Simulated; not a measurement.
# NiZn2, a composed functional: a self-consistent calculation at fixed positions

Program: an electronic-structure code (development build), plane waves with its own PAW datasets. The cell is a known structure type with other elements put in, then strained and with its atoms displaced. It was generated, and needn't be a real material.

## Input

Lengths are in Å, energies in eV and positions fractional. Keys for the starting density, mixing and convergence are left out.

```yaml
crystal:
  lattice:
    - [3.853952, -0.00904, 0.003791]
    - [-0.00904, 3.84771, -0.003963]
    - [0.002497, -0.002611, 2.543111]
  atoms:
    - { symbol: Ni, position: [0.92646, 0.026773, 0.92311] }
    - { symbol: Zn, position: [0.977867, 0.475763, 0.516782] }
    - { symbol: Zn, position: [0.532035, 0.063716, 0.498849] }
kpoints:
  mp_grid: { grid: [5, 5, 7], shift: [0.5, 0.0, 0.5] }
magnetization:
  spin_polarized: false
scf:
  occupations: { method: fermi_dirac }
  lower_state_search: "off"
hamiltonian:
  pseudopotentials: { kind: paw }
  xc: { exchange: { rpbe: 0.41, pbe: 0.59 }, correlation: pbesol }
basis:
  ecutwfc: 420
```

## Result

- Free energy: -12497.6153 eV per cell, -4165.8718 eV per atom (its zero depends on the PAW datasets)
- Energy extrapolated to zero smearing: -12497.5915 eV per cell
- Valence electrons: 42
- k-points at the start of the run: 88
- Spin: not polarised

Electrons near each atom are the smooth valence density's integral over a sphere (radii in Å: Ni 1.38, Zn 1.40). The spheres may overlap, only waves up to 11 Å⁻¹ are summed, and the values aren't ionic charges.

| Atom | Electrons |
|---|---|
| Ni 1 | 18.96 |
| Zn 2 | 12.03 |
| Zn 3 | 12.52 |

Long-wave Fourier components of the smooth valence density, as its integral over the cell times exp(-iG·r), in electrons:

| h k l | d, Å | Re | Im |
|---|---|---|---|
| 1 0 0 | 3.854 | 13.6 | 10.0 |
| 0 1 0 | 3.848 | 14.3 | -7.70 |
| 1 -1 0 | 2.729 | -5.34 | 6.26 |
| 1 1 0 | 2.717 | -1.76 | 5.98 |
| 0 0 1 | 2.543 | -4.09 | 6.59 |
| 1 0 1 | 2.124 | 6.23 | 7.39 |
| 0 1 -1 | 2.124 | 8.98 | -2.32 |
| 1 0 -1 | 2.121 | 11.0 | -3.25 |
| 0 1 1 | 2.120 | 10.9 | 6.28 |
| 2 0 0 | 1.927 | 17.6 | 7.38 |
| 0 2 0 | 1.924 | 19.6 | -5.96 |
| 1 -1 1 | 1.863 | 16.1 | 9.35 |
| 1 -1 -1 | 1.858 | 21.5 | 3.15 |
| 1 1 -1 | 1.857 | 20.0 | -2.95 |

This state isn't known to be the ground state.
